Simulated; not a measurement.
# O8Ba4Zr2, a composed functional: a self-consistent calculation at fixed positions

Program: an electronic-structure code (development build), plane waves with its own PAW datasets. The cell is a slab in vacuum. It was generated, and needn't be a real material.

## Input

Lengths are in Å, energies in eV and positions fractional. Keys for the starting density, mixing and convergence are left out.

```yaml
crystal:
  lattice:
    - [4.14478, 0.0, 0.0]
    - [2.087898, -7.133949, 0.0]
    - [0.0, 0.0, 24.59137835]
  atoms:
    - { symbol: O, position: [0.139944, 0.735789, 0.40552754] }
    - { symbol: O, position: [0.063196, 0.895928, 0.56892471] }
    - { symbol: O, position: [0.785994, 0.372967, 0.3456496] }
    - { symbol: O, position: [0.712765, 0.533336, 0.51436211] }
    - { symbol: Ba, position: [0.260778, 0.4122, 0.44381735] }
    - { symbol: Ba, position: [0.233682, 0.573446, 0.60195652] }
    - { symbol: Ba, position: [0.53334, 0.875981, 0.48624114] }
    - { symbol: Ba, position: [0.479204, 0.04472, 0.6543504] }
    - { symbol: Zr, position: [0.991757, 0.05524, 0.37965775] }
    - { symbol: Zr, position: [0.896556, 0.219952, 0.54231029] }
    - { symbol: O, position: [0.486776, 0.03881, 0.38171728] }
    - { symbol: O, position: [0.416834, 0.22933, 0.53862796] }
    - { symbol: O, position: [0.947882, 0.13414, 0.46268458] }
    - { symbol: O, position: [0.807626, 0.314256, 0.62797162] }
kpoints:
  mp_grid: { grid: [5, 3, 1], shift: [0.5, 0.5, 0.0] }
magnetization:
  spin_polarized: false
scf:
  occupations: { method: fermi_dirac }
  lower_state_search: "off"
hamiltonian:
  pseudopotentials: { kind: paw }
  xc: { exchange: rpw86, correlation: pbe }
efield:
  axis: 3
  dipole_correction: true
  amplitude: 0.127
basis:
  ecutwfc: 420
```

## Result

- Free energy: -37068.2262 eV per cell, -2647.7304 eV per atom (its zero depends on the PAW datasets)
- Energy extrapolated to zero smearing: -37068.0959 eV per cell
- Valence electrons: 112
- k-points at the start of the run: 8
- Spin: not polarised

Electrons near each atom are the smooth valence density's integral over a sphere (radii in Å: O 0.95, Ba 1.40, Zr 1.40). The spheres may overlap, only waves up to 11 Å⁻¹ are summed, and the values aren't ionic charges.

| Atom | Electrons |
|---|---|
| O 1 | 5.50 |
| O 2 | 5.58 |
| O 3 | 5.33 |
| O 4 | 5.59 |
| Ba 5 | 7.41 |
| Ba 6 | 7.40 |
| Ba 7 | 7.42 |
| Ba 8 | 7.29 |
| Zr 9 | 10.00 |
| Zr 10 | 10.28 |
| O 11 | 5.70 |
| O 12 | 5.78 |
| O 13 | 5.75 |
| O 14 | 5.59 |

Long-wave Fourier components of the smooth valence density, as its integral over the cell times exp(-iG·r), in electrons:

| h k l | d, Å | Re | Im |
|---|---|---|---|
| 0 0 1 | 24.591 | -92.3 | -0.40 |
| 0 0 2 | 12.296 | 46.5 | 1.18 |
| 0 0 3 | 8.197 | -3.03 | -0.62 |
| 0 1 0 | 7.134 | 12.7 | -21.0 |
| 0 1 1 | 6.851 | -8.76 | 13.3 |
| 0 1 -1 | 6.851 | -9.76 | 19.5 |
| 0 1 2 | 6.171 | -0.45 | 0.85 |
| 0 1 -2 | 6.171 | 3.67 | -13.3 |
| 0 0 4 | 6.148 | -17.1 | -2.99 |
| 0 1 3 | 5.381 | 9.17 | -10.9 |
| 0 1 -3 | 5.381 | 0.53 | 7.68 |
| 0 0 5 | 4.918 | 12.9 | 8.40 |
| 0 1 4 | 4.657 | -12.6 | 7.57 |
| 0 1 -4 | 4.657 | -0.77 | -4.08 |

This state isn't known to be the ground state.
